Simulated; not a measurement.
# Cs6Al2F12, r2SCAN: a self-consistent calculation at fixed positions

Program: an electronic-structure code (development build), plane waves with its own PAW datasets. The cell is a slab in vacuum. It was generated, and needn't be a real material.

## Input

Lengths are in Å, energies in eV and positions fractional. Keys for the starting density, mixing and convergence are left out.

```yaml
crystal:
  lattice:
    - [6.75936, 0.0, 0.0]
    - [-0.260319, -9.614436, 0.0]
    - [0.0, 0.0, 22.59266234]
  atoms:
    - { symbol: Cs, position: [0.911631, 0.65216, 0.47005338] }
    - { symbol: Cs, position: [0.40874, 0.163118, 0.61856059] }
    - { symbol: Cs, position: [0.905661, 0.154535, 0.47009351] }
    - { symbol: Cs, position: [0.412146, 0.632339, 0.6197496] }
    - { symbol: Cs, position: [0.400801, 0.384082, 0.46951615] }
    - { symbol: Cs, position: [0.885494, 0.889954, 0.62239753] }
    - { symbol: Al, position: [0.422564, 0.908952, 0.46779057] }
    - { symbol: Al, position: [0.913107, 0.397372, 0.62377165] }
    - { symbol: F, position: [0.704828, 0.415292, 0.37622835] }
    - { symbol: F, position: [0.223861, 0.883262, 0.52844499] }
    - { symbol: F, position: [0.40049, 0.07217, 0.47359063] }
    - { symbol: F, position: [0.923866, 0.596095, 0.61882726] }
    - { symbol: F, position: [0.602565, 0.897838, 0.40897565] }
    - { symbol: F, position: [0.095368, 0.398167, 0.56233535] }
    - { symbol: F, position: [0.41121, 0.698482, 0.46637502] }
    - { symbol: F, position: [0.903601, 0.228376, 0.62252374] }
    - { symbol: F, position: [0.205766, 0.906166, 0.41486827] }
    - { symbol: F, position: [0.68219, 0.383676, 0.56004147] }
    - { symbol: F, position: [0.086472, 0.417574, 0.38216304] }
    - { symbol: F, position: [0.58568, 0.893159, 0.52161319] }
kpoints:
  mp_grid: { grid: [3, 2, 1], shift: [0.0, 0.5, 0.0] }
magnetization:
  spin_polarized: false
scf:
  occupations: { method: fermi_dirac }
  lower_state_search: "off"
hamiltonian:
  pseudopotentials: { kind: paw }
  xc: r2scan
efield:
  axis: 3
  dipole_correction: true
basis:
  ecutwfc: 500
```

## Result

- Free energy: -44930.8009 eV per cell, -2246.5400 eV per atom (its zero depends on the PAW datasets)
- Energy extrapolated to zero smearing: -44930.5872 eV per cell
- Valence electrons: 144
- k-points at the start of the run: 3
- Spin: not polarised

Electrons near each atom are the smooth valence density's integral over a sphere (radii in Å: Cs 1.40, Al 1.40, F 0.96). The spheres may overlap, only waves up to 11 Å⁻¹ are summed, and the values aren't ionic charges.

| Atom | Electrons |
|---|---|
| Cs 1 | 6.66 |
| Cs 2 | 6.66 |
| Cs 3 | 6.65 |
| Cs 4 | 6.66 |
| Cs 5 | 6.69 |
| Cs 6 | 6.67 |
| Al 7 | 5.44 |
| Al 8 | 3.54 |
| F 9 | 6.49 |
| F 10 | 6.73 |
| F 11 | 6.85 |
| F 12 | 6.72 |
| F 13 | 6.72 |
| F 14 | 6.75 |
| F 15 | 6.70 |
| F 16 | 6.81 |
| F 17 | 6.68 |
| F 18 | 6.70 |
| F 19 | 6.50 |
| F 20 | 6.82 |

Long-wave Fourier components of the smooth valence density, as its integral over the cell times exp(-iG·r), in electrons:

| h k l | d, Å | Re | Im |
|---|---|---|---|
| 0 0 1 | 22.593 | -123 | 11.4 |
| 0 0 2 | 11.296 | 70.4 | -12.9 |
| 0 1 0 | 9.614 | -2.92 | 0.52 |
| 0 1 1 | 8.847 | 1.82 | -3.43 |
| 0 1 -1 | 8.847 | -2.04 | -0.58 |
| 0 0 3 | 7.531 | -15.1 | 3.15 |
| 0 1 2 | 7.322 | 2.70 | 9.50 |
| 0 1 -2 | 7.322 | 11.5 | 1.17 |
| 1 0 0 | 6.757 | -1.69 | -0.12 |
| 1 0 1 | 6.474 | 0.44 | 8.83 |
| 1 0 -1 | 6.474 | 8.08 | -3.98 |
| 0 1 3 | 5.929 | -6.19 | -16.4 |
| 0 1 -3 | 5.929 | -20.6 | 0.16 |
| 1 0 2 | 5.799 | -3.93 | -17.8 |

This state isn't known to be the ground state.
